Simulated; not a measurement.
# OsZr, PBE: a self-consistent calculation at fixed positions

Program: an electronic-structure code (development build), plane waves with its own PAW datasets. The cell is a known structure type with other elements put in, at an estimated volume. It was generated, and needn't be a real material.

## Input

Lengths are in Å, energies in eV and positions fractional. Keys for the starting density, mixing and convergence are left out.

```yaml
crystal:
  lattice:
    - [3.159148, 0.0, 0.0]
    - [0.0, 3.159148, 0.0]
    - [0.0, 0.0, 3.159148]
  atoms:
    - { symbol: Os, position: [0.5, 0.5, 0.5] }
    - { symbol: Zr, position: [0.0, 0.0, 0.0] }
kpoints:
  mp_grid: { grid: [6, 6, 6], shift: [0.5, 0.5, 0.5] }
magnetization:
  spin_polarized: false
scf:
  occupations: { method: gaussian, width: 0.0655 }
  lower_state_search: "off"
hamiltonian:
  pseudopotentials: { kind: paw }
  xc: pbe
basis:
  ecutwfc: 420
```

## Result

- Free energy: -15569.1250 eV per cell, -7784.5625 eV per atom (its zero depends on the PAW datasets)
- Energy extrapolated to zero smearing: -15569.1211 eV per cell
- Valence electrons: 28
- k-points at the start of the run: 10
- Spin: not polarised

Electrons near each atom are the smooth valence density's integral over a sphere (radii in Å: Os 1.40, Zr 1.40). The spheres may overlap, only waves up to 11 Å⁻¹ are summed, and the values aren't ionic charges.

| Atom | Electrons |
|---|---|
| Os 1 | 15.13 |
| Zr 2 | 10.55 |

Long-wave Fourier components of the smooth valence density, as its integral over the cell times exp(-iG·r), in electrons:

| h k l | d, Å | Re | Im |
|---|---|---|---|
| 0 0 1 | 3.159 | -3.27 | 0.00 |
| 0 1 0 | 3.159 | -3.27 | 0.00 |
| 1 0 0 | 3.159 | -3.27 | 0.00 |
| 0 1 1 | 2.234 | 10.0 | 0.00 |
| 0 1 -1 | 2.234 | 10.0 | 0.00 |
| 1 0 1 | 2.234 | 10.0 | 0.00 |
| 1 0 -1 | 2.234 | 10.0 | 0.00 |
| 1 1 0 | 2.234 | 10.0 | 0.00 |
| 1 -1 0 | 2.234 | 10.0 | 0.00 |
| 1 1 1 | 1.824 | -1.60 | 0.00 |
| 1 1 -1 | 1.824 | -1.60 | 0.00 |
| 1 -1 1 | 1.824 | -1.60 | 0.00 |
| 1 -1 -1 | 1.824 | -1.60 | 0.00 |
| 0 0 2 | 1.580 | 4.60 | 0.00 |

This state isn't known to be the ground state.
